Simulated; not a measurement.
# Ga4La2, a composed functional: a self-consistent calculation at fixed positions

Program: an electronic-structure code (development build), plane waves with its own PAW datasets. The cell is a known structure type with other elements put in, at an estimated volume. It was generated, and needn't be a real material.

## Input

Lengths are in Å, energies in eV and positions fractional. Keys for the starting density, mixing and convergence are left out.

```yaml
crystal:
  lattice:
    - [0.0, 4.372267, 0.0]
    - [4.372267, 0.0, 0.0]
    - [2.186133, 2.186133, -7.021568]
  atoms:
    - { symbol: Ga, position: [0.416, 0.416, 0.168] }
    - { symbol: Ga, position: [0.166, 0.666, 0.668] }
    - { symbol: Ga, position: [0.334, 0.834, 0.332] }
    - { symbol: Ga, position: [0.584, 0.584, 0.832] }
    - { symbol: La, position: [0.0, 0.0, 0.0] }
    - { symbol: La, position: [0.75, 0.25, 0.5] }
kpoints:
  mp_grid: { grid: [4, 4, 3], shift: [0.5, 0.5, 0.0] }
magnetization:
  spin_polarized: false
scf:
  occupations: { method: fermi_dirac }
  lower_state_search: "off"
hamiltonian:
  pseudopotentials: { kind: paw }
  xc:
    exchange: { pbe: { weight: 1.0, kappa: 0.619, mu: 0.2497 } }
    correlation: pbe
basis:
  ecutwfc: 420
```

## Result

- Free energy: -27720.8717 eV per cell, -4620.1453 eV per atom (its zero depends on the PAW datasets)
- Energy extrapolated to zero smearing: -27720.7879 eV per cell
- Valence electrons: 74
- k-points at the start of the run: 16
- Spin: not polarised

Electrons near each atom are the smooth valence density's integral over a sphere (radii in Å: Ga 1.40, La 1.40). The spheres may overlap, only waves up to 11 Å⁻¹ are summed, and the values aren't ionic charges.

| Atom | Electrons |
|---|---|
| Ga 1 | 12.33 |
| Ga 2 | 12.33 |
| Ga 3 | 12.33 |
| Ga 4 | 12.33 |
| La 5 | 8.22 |
| La 6 | 8.22 |

Long-wave Fourier components of the smooth valence density, as its integral over the cell times exp(-iG·r), in electrons:

| h k l | d, Å | Re | Im |
|---|---|---|---|
| 0 1 0 | 4.175 | -12.1 | 12.1 |
| 0 1 1 | 4.175 | -12.1 | -12.1 |
| 1 0 0 | 4.175 | -12.1 | -12.1 |
| 1 0 1 | 4.175 | -12.1 | 12.1 |
| 0 0 2 | 3.511 | -10.3 | 0.00 |
| 0 1 2 | 3.195 | 4.58 | -4.58 |
| 0 1 -1 | 3.195 | 4.58 | 4.58 |
| 1 0 2 | 3.195 | 4.58 | 4.58 |
| 1 0 -1 | 3.195 | 4.58 | -4.58 |
| 1 1 2 | 2.829 | 24.5 | 0.00 |
| 1 -1 1 | 2.829 | 24.5 | 0.00 |
| 1 -1 -1 | 2.829 | 24.5 | 0.00 |
| 1 1 0 | 2.829 | 24.5 | 0.00 |
| 0 1 3 | 2.363 | 16.1 | 16.1 |

This state isn't known to be the ground state.
